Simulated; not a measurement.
# Nb2Pt4, BLYP with spin-orbit coupling: a self-consistent calculation at fixed positions

Program: an electronic-structure code (development build), plane waves with its own PAW datasets. The cell is a known structure type with other elements put in, at an estimated volume. It was generated, and needn't be a real material.

## Input

Lengths are in Å, energies in eV and positions fractional. Keys for the starting density, mixing and convergence are left out.

```yaml
crystal:
  lattice:
    - [0.0, 4.841527, 0.0]
    - [4.251134, -2.420764, 0.0]
    - [0.0, 0.0, -4.800043]
  atoms:
    - { symbol: Nb, position: [0.22, 0.0, 0.75], spin: 1, spin_axis: [0.0, 0.0, -1.0] }
    - { symbol: Nb, position: [0.78, 0.0, 0.25], spin: -1, spin_axis: [0.0, 0.0, -1.0] }
    - { symbol: Pt, position: [0.887, 0.334, 0.75] }
    - { symbol: Pt, position: [0.113, 0.666, 0.25] }
    - { symbol: Pt, position: [0.447, 0.334, 0.25] }
    - { symbol: Pt, position: [0.553, 0.666, 0.75] }
kpoints:
  mp_grid: { grid: [4, 4, 4], shift: [0.0, 0.5, 0.5] }
magnetization:
  noncollinear: true
  spin_orbit: true
scf:
  occupations: { method: methfessel_paxton, width: 0.0387 }
hamiltonian:
  pseudopotentials: { kind: paw_fr }
  xc: blyp
basis:
  ecutwfc: 420
```

## Result

- Free energy: -59472.5219 eV per cell, -9912.0870 eV per atom (its zero depends on the PAW datasets)
- Energy extrapolated to zero smearing: -59472.5217 eV per cell
- Valence electrons: 98
- k-points at the start of the run: 20
- Spin: spinor wavefunctions, with every site's spin moment under 0.01 μB

Electrons near each atom are the smooth valence density's integral over a sphere (radii in Å: Nb 1.40, Pt 1.40). The spheres may overlap, only waves up to 11 Å⁻¹ are summed, and the values aren't ionic charges.

| Atom | Electrons |
|---|---|
| Nb 1 | 11.31 |
| Nb 2 | 11.31 |
| Pt 3 | 17.14 |
| Pt 4 | 17.14 |
| Pt 5 | 17.14 |
| Pt 6 | 17.14 |

Long-wave Fourier components of the smooth valence density, as the integral over the cell of the density times exp(-iG·r), in electrons:

| h k l | d, Å | Re | Im |
|---|---|---|---|
| 0 1 0 | 4.251 | -9.62 | 0.00 |
| 1 0 0 | 4.207 | -1.75 | 0.00 |
| 1 -1 0 | 4.207 | -1.75 | 0.00 |
| 1 0 1 | 3.164 | -8.30 | 0.00 |
| 1 0 -1 | 3.164 | 8.30 | 0.00 |
| 1 -1 1 | 3.164 | -8.30 | 0.00 |
| 1 -1 -1 | 3.164 | 8.30 | 0.00 |
| 1 1 0 | 2.446 | 8.34 | 0.00 |
| 1 -2 0 | 2.446 | 8.34 | 0.00 |
| 2 -1 0 | 2.421 | -41.2 | 0.00 |
| 0 0 2 | 2.400 | -43.8 | 0.00 |
| 1 1 1 | 2.179 | 37.2 | 0.00 |
| 1 1 -1 | 2.179 | -37.2 | 0.00 |
| 1 -2 1 | 2.179 | 37.2 | 0.00 |

This state isn't known to be the ground state.
